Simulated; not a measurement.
# B4I4S4, a composed functional: a self-consistent calculation at fixed positions

Program: an electronic-structure code (development build), plane waves with its own PAW datasets. The cell is a known structure type with other elements put in, at an estimated volume. It was generated, and needn't be a real material.

## Input

Lengths are in Å, energies in eV and positions fractional. Keys for the starting density, mixing and convergence are left out.

```yaml
crystal:
  lattice:
    - [7.707747, 0.0, 0.0]
    - [0.0, 9.247474, 0.0]
    - [0.0, 0.0, 3.771876]
  atoms:
    - { symbol: B, position: [0.13, 0.127, 0.25] }
    - { symbol: B, position: [0.87, 0.873, 0.75] }
    - { symbol: B, position: [0.63, 0.373, 0.25] }
    - { symbol: B, position: [0.37, 0.627, 0.75] }
    - { symbol: I, position: [0.48, 0.82, 0.25] }
    - { symbol: I, position: [0.52, 0.18, 0.75] }
    - { symbol: I, position: [0.98, 0.68, 0.25] }
    - { symbol: I, position: [0.02, 0.32, 0.75] }
    - { symbol: S, position: [0.825, 0.04, 0.25] }
    - { symbol: S, position: [0.175, 0.96, 0.75] }
    - { symbol: S, position: [0.325, 0.46, 0.25] }
    - { symbol: S, position: [0.675, 0.54, 0.75] }
kpoints:
  mp_grid: { grid: [3, 2, 5], shift: [0.0, 0.0, 0.0] }
magnetization:
  spin_polarized: false
scf:
  occupations: { method: methfessel_paxton, width: 0.1339 }
  lower_state_search: "off"
hamiltonian:
  pseudopotentials: { kind: paw }
  xc: { exchange: { rpbe: 0.37, rpw86: 0.63 }, correlation: pbe }
basis:
  ecutwfc: 420
```

## Result

- Free energy: -34464.4464 eV per cell, -2872.0372 eV per atom (its zero depends on the PAW datasets)
- Energy extrapolated to zero smearing: -34464.4513 eV per cell
- Valence electrons: 104
- k-points at the start of the run: 12
- Spin: not polarised

Electrons near each atom are the smooth valence density's integral over a sphere (radii in Å: B 1.15, I 1.40, S 1.32). The spheres may overlap, only waves up to 11 Å⁻¹ are summed, and the values aren't ionic charges.

| Atom | Electrons |
|---|---|
| B 1 | 2.04 |
| B 2 | 2.04 |
| B 3 | 2.04 |
| B 4 | 2.04 |
| I 5 | 14.95 |
| I 6 | 14.95 |
| I 7 | 14.95 |
| I 8 | 14.95 |
| S 9 | 5.02 |
| S 10 | 5.02 |
| S 11 | 5.02 |
| S 12 | 5.02 |

Long-wave Fourier components of the smooth valence density, as its integral over the cell times exp(-iG·r), in electrons:

| h k l | d, Å | Re | Im |
|---|---|---|---|
| 1 1 0 | 5.921 | -11.6 | 0.00 |
| 1 -1 0 | 5.921 | -11.6 | 0.00 |
| 0 2 0 | 4.624 | -19.3 | 0.00 |
| 1 2 0 | 3.965 | 6.09 | 0.00 |
| 1 -2 0 | 3.965 | -6.09 | 0.00 |
| 2 0 0 | 3.854 | 37.8 | 0.00 |
| 2 1 0 | 3.557 | -12.1 | 0.00 |
| 2 -1 0 | 3.557 | 12.1 | 0.00 |
| 0 1 1 | 3.493 | 33.6 | 0.00 |
| 0 1 -1 | 3.493 | -33.6 | 0.00 |
| 1 1 1 | 3.181 | 4.88 | 0.00 |
| 1 1 -1 | 3.181 | -4.88 | 0.00 |
| 1 -1 1 | 3.181 | 4.88 | 0.00 |
| 1 -1 -1 | 3.181 | -4.88 | 0.00 |

This state isn't known to be the ground state.
